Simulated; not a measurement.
# Nb2Cu3, r2SCAN: a self-consistent calculation at fixed positions

Program: an electronic-structure code (development build), plane waves with its own PAW datasets. The cell is a crystal's, with a point defect. It was generated, and needn't be a real material.

## Input

Lengths are in Å, energies in eV and positions fractional. Keys for the starting density, mixing and convergence are left out.

```yaml
crystal:
  lattice:
    - [-2.591898, 5.230612, 2.639648]
    - [2.626478, 0.015379, 2.64347]
    - [2.640936, 2.639364, 0.000922]
  atoms:
    - { symbol: Nb, position: [0.996717, 0.996563, 0.991713] }
    - { symbol: Nb, position: [0.500994, 0.492061, 0.991243] }
    - { symbol: Cu, position: [0.127953, 0.375715, 0.236339] }
    - { symbol: Cu, position: [0.376029, 0.117325, 0.756694] }
    - { symbol: Cu, position: [0.872159, 0.61201, 0.745469] }
kpoints:
  mp_grid: { grid: [3, 6, 6], shift: [0.0, 0.5, 0.5] }
magnetization:
  spin_polarized: false
scf:
  occupations: { method: fermi_dirac }
  lower_state_search: "off"
hamiltonian:
  pseudopotentials: { kind: paw }
  xc: r2scan
basis:
  ecutwfc: 500
```

## Result

- Free energy: -29012.4582 eV per cell, -5802.4916 eV per atom (its zero depends on the PAW datasets)
- Energy extrapolated to zero smearing: -29012.3958 eV per cell
- Valence electrons: 83
- k-points at the start of the run: 54
- Spin: not polarised

Electrons near each atom are the smooth valence density's integral over a sphere (radii in Å: Nb 1.40, Cu 1.40). The spheres may overlap, only waves up to 11 Å⁻¹ are summed, and the values aren't ionic charges.

| Atom | Electrons |
|---|---|
| Nb 1 | 12.02 |
| Nb 2 | 11.73 |
| Cu 3 | 19.78 |
| Cu 4 | 19.73 |
| Cu 5 | 19.73 |

Long-wave Fourier components of the smooth valence density, as its integral over the cell times exp(-iG·r), in electrons:

| h k l | d, Å | Re | Im |
|---|---|---|---|
| 1 0 0 | 6.046 | 12.0 | -12.1 |
| 0 1 0 | 3.180 | -10.9 | -11.1 |
| 0 1 1 | 3.179 | -10.2 | 8.45 |
| 1 0 1 | 3.177 | -10.8 | -12.1 |
| 1 1 1 | 3.050 | 14.6 | -13.3 |
| 0 0 1 | 3.049 | 15.2 | 15.4 |
| 1 -1 0 | 3.026 | 12.1 | -15.0 |
| 2 0 0 | 3.023 | 12.7 | 14.8 |
| 1 1 0 | 2.642 | -29.2 | -1.11 |
| 1 -1 -1 | 2.625 | -29.2 | 1.84 |
| 2 0 1 | 2.623 | -29.2 | 0.00 |
| 2 1 1 | 2.420 | 10.1 | 11.1 |
| 1 0 -1 | 2.420 | 9.71 | 7.84 |
| 2 -1 0 | 2.396 | 9.61 | 9.31 |

This state isn't known to be the ground state.
